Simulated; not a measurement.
# FeGeAg2S4, a composed functional: a self-consistent calculation at fixed positions

Program: an electronic-structure code (development build), plane waves with its own PAW datasets. The cell is a known structure type with other elements put in, then strained and with its atoms displaced. It was generated, and needn't be a real material.

## Input

Lengths are in Å, energies in eV and positions fractional. Keys for the starting density, mixing and convergence are left out.

```yaml
crystal:
  lattice:
    - [0.028243, 5.716022, -0.051731]
    - [5.652696, 0.028243, -0.032353]
    - [2.871357, 2.921521, -5.316511]
  atoms:
    - { symbol: Fe, position: [0.97642, 0.987276, 0.988265] }
    - { symbol: Ge, position: [0.456898, 0.506441, 0.018522] }
    - { symbol: Ag, position: [0.272605, 0.73847, 0.464631] }
    - { symbol: Ag, position: [0.77009, 0.255119, 0.485626] }
    - { symbol: S, position: [0.357583, 0.387335, 0.745533] }
    - { symbol: S, position: [0.634811, 0.091547, 0.288344] }
    - { symbol: S, position: [0.892997, 0.867466, 0.706141] }
    - { symbol: S, position: [0.10238, 0.609947, 0.276474] }
kpoints:
  mp_grid: { grid: [4, 4, 4], shift: [0.5, 0.5, 0.0] }
magnetization:
  spin_polarized: false
scf:
  occupations: { method: gaussian, width: 0.0516 }
  lower_state_search: "off"
hamiltonian:
  pseudopotentials: { kind: paw }
  xc: { exchange: { slater: 0.39, b88: 0.61 }, correlation: pbesol }
basis:
  ecutwfc: 420
```

## Result

- Free energy: -27342.1451 eV per cell, -3417.7681 eV per atom (its zero depends on the PAW datasets)
- Energy extrapolated to zero smearing: -27342.1395 eV per cell
- Valence electrons: 92
- k-points at the start of the run: 32
- Spin: not polarised

Electrons near each atom are the smooth valence density's integral over a sphere (radii in Å: Fe 1.40, Ge 1.40, Ag 1.40, S 1.32). The spheres may overlap, only waves up to 11 Å⁻¹ are summed, and the values aren't ionic charges.

| Atom | Electrons |
|---|---|
| Fe 1 | 15.24 |
| Ge 2 | 12.73 |
| Ag 3 | 18.48 |
| Ag 4 | 18.43 |
| S 5 | 5.33 |
| S 6 | 5.36 |
| S 7 | 5.33 |
| S 8 | 5.62 |

Long-wave Fourier components of the smooth valence density, as its integral over the cell times exp(-iG·r), in electrons:

| h k l | d, Å | Re | Im |
|---|---|---|---|
| 0 0 1 | 5.274 | -9.49 | -5.41 |
| 1 0 1 | 5.064 | 0.69 | 0.12 |
| 0 1 1 | 5.006 | 4.95 | 3.15 |
| 1 0 0 | 4.987 | 3.43 | -1.08 |
| 0 1 0 | 4.958 | 0.30 | 2.31 |
| 1 1 1 | 4.038 | -6.23 | 2.74 |
| 1 -1 0 | 3.999 | -5.89 | 9.72 |
| 1 1 2 | 3.240 | 46.9 | -1.76 |
| 1 -1 1 | 3.194 | 48.4 | 14.6 |
| 1 -1 -1 | 3.179 | 45.2 | -14.9 |
| 1 1 0 | 3.174 | 46.0 | 13.1 |
| 1 0 2 | 3.019 | 4.17 | 2.82 |
| 0 1 2 | 3.001 | -1.01 | 2.88 |
| 1 0 -1 | 2.970 | 3.06 | -3.79 |

This state isn't known to be the ground state.
